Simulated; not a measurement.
# Fe2O6La2, r2SCAN: a self-consistent calculation at fixed positions

Program: an electronic-structure code (development build), plane waves with its own PAW datasets. The cell matches entry 1542144 of the Crystallography Open Database, at 1.026 times its volume per atom. It carries a charge of -1 e.

## Input

Lengths are in Å, energies in eV and positions fractional. Keys for the starting density, mixing and convergence are left out.

```yaml
crystal:
  lattice:
    - [3.92385896, 3.92385896, 0.0]
    - [3.92385896, -3.92385896, 0.0]
    - [0.0, 0.0, 3.92385896]
  atoms:
    - { symbol: Fe, position: [0.0, 0.5, 0.5], spin: 4.0 }
    - { symbol: Fe, position: [0.5, 0.0, 0.5], spin: -4.0 }
    - { symbol: O, position: [0.0, 0.5, 0.0], spin: 0.0 }
    - { symbol: O, position: [0.5, 0.0, 0.0], spin: 0.0 }
    - { symbol: O, position: [0.25, 0.75, 0.5], spin: 0.0 }
    - { symbol: O, position: [0.75, 0.25, 0.5], spin: 0.0 }
    - { symbol: O, position: [0.25, 0.25, 0.5], spin: 0.0 }
    - { symbol: O, position: [0.75, 0.75, 0.5], spin: 0.0 }
    - { symbol: La, position: [0.0, 0.0, 0.0], spin: 0.0 }
    - { symbol: La, position: [0.5, 0.5, 0.0], spin: 0.0 }
kpoints:
  mp_grid: { grid: [3, 3, 5], shift: [0.0, 0.0, 0.5] }
magnetization:
  spin_polarized: true
scf:
  occupations: { method: gaussian, width: 0.0206 }
hamiltonian:
  pseudopotentials: { kind: paw }
  xc: r2scan
total_charge: -1
basis:
  ecutwfc: 500
```

## Result

- Free energy: -24909.4488 eV per cell, -2490.9449 eV per atom (its zero depends on the PAW datasets)
- Energy extrapolated to zero smearing: -24909.4480 eV per cell
- Valence electrons: 91
- k-points at the start of the run: 23 (the crystal's symmetry wasn't imposed)
- Spin: collinear
- Total spin moment of the cell: about 0.0 μB

Electrons near each atom are the smooth valence density's integral over a sphere (radii in Å: Fe 1.40, O 0.95, La 1.40). The spheres may overlap, only waves up to 11 Å⁻¹ are summed, and the values aren't ionic charges. The spin moments are the program's own, from other spheres that don't overlap.

| Atom | Electrons | Spin moment, μB |
|---|---|---|
| Fe 1 | 16.51 | 3.54 |
| Fe 2 | 16.51 | -3.54 |
| O 3 | 5.78 | 0.16 |
| O 4 | 5.78 | -0.16 |
| O 5 | 5.78 | -0.02 |
| O 6 | 5.78 | -0.02 |
| O 7 | 5.78 | 0.02 |
| O 8 | 5.78 | 0.02 |
| La 9 | 8.12 | 0.00 |
| La 10 | 8.12 | 0.00 |

Long-wave Fourier components of the smooth valence density, as the integral over the cell of the density times exp(-iG·r), in electrons:

| h k l | d, Å | Re | Im |
|---|---|---|---|
| 1 -1 0 | 3.924 | -24.5 | 0.00 |
| 0 0 1 | 3.924 | -24.4 | 0.00 |
| 1 1 0 | 3.924 | -24.5 | 0.00 |
| 0 2 0 | 2.775 | 19.9 | 0.00 |
| 1 1 1 | 2.775 | 19.9 | 0.00 |
| 1 1 -1 | 2.775 | 19.9 | 0.00 |
| 1 -1 1 | 2.775 | 19.9 | 0.00 |
| 1 -1 -1 | 2.775 | 19.9 | 0.00 |
| 2 0 0 | 2.775 | 19.9 | 0.00 |
| 1 -2 0 | 2.482 | 0.05 | 0.00 |
| 2 1 0 | 2.482 | 0.05 | 0.00 |
| 2 -1 0 | 2.482 | -0.05 | 0.00 |
| 1 2 0 | 2.482 | -0.05 | 0.00 |
| 0 2 1 | 2.265 | 7.08 | 0.00 |

This state isn't known to be the ground state.
